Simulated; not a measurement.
# O2FeNa, r2SCANh: a self-consistent calculation at fixed positions

Program: an electronic-structure code (development build), plane waves with its own PAW datasets. The cell is a known structure type with other elements put in, at an estimated volume. It was generated, and needn't be a real material.

## Input

Lengths are in Å, energies in eV and positions fractional. Keys for the starting density, mixing and convergence are left out.

```yaml
crystal:
  lattice:
    - [0.0, 2.915239, 0.0]
    - [2.716472, -1.457619, 0.0]
    - [-0.721002, 1.457619, -5.337129]
  atoms:
    - { symbol: O, position: [0.278, 0.761, 0.205] }
    - { symbol: O, position: [0.722, 0.239, 0.795] }
    - { symbol: Fe, position: [0.0, 0.0, 0.0], spin: 4.0 }
    - { symbol: Na, position: [0.5, 0.5, 0.5] }
kpoints:
  mp_grid: { grid: [4, 4, 2], shift: [0, 0, 0] }
magnetization:
  spin_polarized: true
scf:
  occupations: { method: methfessel_paxton, width: 0.0457 }
hamiltonian:
  pseudopotentials: { kind: paw }
  xc: r2scanh
basis:
  ecutwfc: 500
```

## Result

The hybrid ran on the mesh above. Its free energy and density were then corrected to a 7×7×4 mesh, by adding the change that an r2SCAN run showed between the two meshes.

- Free energy: -7112.3611 eV per cell, -1778.0903 eV per atom (its zero depends on the PAW datasets)
- Valence electrons: 37
- k-points at the start of the run: 20
- Spin: collinear
- Total spin moment of the cell: about 5.0 μB

Electrons near each atom are the smooth valence density's integral over a sphere (radii in Å: O 0.95, Fe 1.40, Na 1.40). The spheres may overlap, only waves up to 11 Å⁻¹ are summed, and the values aren't ionic charges. The spin moments are the program's own, from other spheres that don't overlap.

| Atom | Electrons | Spin moment, μB |
|---|---|---|
| O 1 | 5.76 | 0.34 |
| O 2 | 5.76 | 0.34 |
| Fe 3 | 15.71 | 3.98 |
| Na 4 | 8.56 | 0.01 |

Long-wave Fourier components of the smooth valence density, as the integral over the cell of the density times exp(-iG·r), in electrons:

| h k l | d, Å | Re | Im |
|---|---|---|---|
| 0 0 1 | 5.337 | 9.06 | 0.00 |
| 0 1 0 | 2.692 | 4.68 | 0.00 |
| 0 0 2 | 2.669 | 9.66 | 0.00 |
| 0 1 -1 | 2.544 | 8.73 | 0.00 |
| 1 0 0 | 2.530 | 2.44 | 0.00 |
| 1 -1 1 | 2.530 | 2.44 | 0.00 |
| 1 0 1 | 2.457 | 8.21 | 0.00 |
| 1 -1 0 | 2.457 | 8.21 | 0.00 |
| 0 1 1 | 2.284 | 22.3 | 0.00 |
| 1 0 -1 | 2.146 | 20.5 | 0.00 |
| 1 -1 2 | 2.146 | 20.5 | 0.00 |
| 0 1 -2 | 2.036 | -0.60 | 0.00 |
| 1 0 2 | 2.020 | 0.73 | 0.00 |
| 1 -1 -1 | 2.020 | 0.73 | 0.00 |

This state isn't known to be the ground state. The atoms' spin moments are those before the correction to the finer mesh. A hybrid can settle in a wrong state on a partly filled d or f shell, so these values are doubtful.
